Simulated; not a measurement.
# As4BrO6K, a composed functional: a self-consistent calculation at fixed positions

Program: an electronic-structure code (development build), plane waves with its own PAW datasets. The cell matches entry 1528506 of the Crystallography Open Database, at 1.018 times its volume per atom.

## Input

Lengths are in Å, energies in eV and positions fractional. Keys for the starting density, mixing and convergence are left out.

```yaml
crystal:
  lattice:
    - [2.645496, 4.58213, 0.0]
    - [-2.645496, 4.58213, 0.0]
    - [0.0, 0.0, 9.022852]
  atoms:
    - { symbol: As, position: [0.3333, 0.3334, 0.208] }
    - { symbol: As, position: [0.6666, 0.6667, 0.208] }
    - { symbol: As, position: [0.3333, 0.3334, 0.792] }
    - { symbol: As, position: [0.6667, 0.6667, 0.792] }
    - { symbol: Br, position: [0.0, 0.0, 0.0] }
    - { symbol: O, position: [0.5, 0.5, 0.318] }
    - { symbol: O, position: [0.5, 0.0, 0.318] }
    - { symbol: O, position: [0.0, 0.5, 0.318] }
    - { symbol: O, position: [0.0, 0.5, 0.682] }
    - { symbol: O, position: [0.5, 0.0, 0.682] }
    - { symbol: O, position: [0.5, 0.5, 0.682] }
    - { symbol: K, position: [0.0, 0.0, 0.5] }
kpoints:
  mp_grid: { grid: [4, 4, 2], shift: [0.0, 0.0, 0.5] }
magnetization:
  spin_polarized: false
scf:
  occupations: { method: fermi_dirac }
  lower_state_search: "off"
hamiltonian:
  pseudopotentials: { kind: paw }
  xc:
    exchange: { pbe: { weight: 1.0, kappa: 1.171, mu: 0.1855 } }
    correlation: { pbe: { weight: 1.0, beta: 0.0381 } }
basis:
  ecutwfc: 420
```

## Result

- Free energy: -27123.6451 eV per cell, -2260.3038 eV per atom (its zero depends on the PAW datasets)
- Energy extrapolated to zero smearing: -27123.6451 eV per cell
- Valence electrons: 112
- k-points at the start of the run: 10
- Spin: not polarised

Electrons near each atom are the smooth valence density's integral over a sphere (radii in Å: As 1.40, Br 1.40, O 0.95, K 1.40). The spheres may overlap, only waves up to 11 Å⁻¹ are summed, and the values aren't ionic charges.

| Atom | Electrons |
|---|---|
| As 1 | 14.94 |
| As 2 | 14.94 |
| As 3 | 14.94 |
| As 4 | 14.94 |
| Br 5 | 6.04 |
| O 6 | 5.76 |
| O 7 | 5.76 |
| O 8 | 5.76 |
| O 9 | 5.76 |
| O 10 | 5.76 |
| O 11 | 5.76 |
| K 12 | 7.76 |

Long-wave Fourier components of the smooth valence density, as its integral over the cell times exp(-iG·r), in electrons:

| h k l | d, Å | Re | Im |
|---|---|---|---|
| 0 0 1 | 9.023 | -1.60 | 0.00 |
| 0 1 0 | 4.582 | -23.4 | 0.01 |
| 1 0 0 | 4.582 | -23.4 | 0.00 |
| 1 1 0 | 4.582 | -23.4 | 0.00 |
| 0 0 2 | 4.511 | -50.6 | 0.00 |
| 0 1 1 | 4.085 | -3.78 | 0.00 |
| 0 1 -1 | 4.085 | -3.78 | 0.00 |
| 1 0 1 | 4.085 | -3.78 | 0.01 |
| 1 0 -1 | 4.085 | -3.77 | -0.01 |
| 1 1 1 | 4.085 | -3.78 | -0.01 |
| 1 1 -1 | 4.085 | -3.77 | 0.01 |
| 0 1 2 | 3.215 | 32.3 | -0.01 |
| 0 1 -2 | 3.215 | 32.3 | -0.01 |
| 1 0 2 | 3.215 | 32.3 | 0.01 |

This state isn't known to be the ground state.
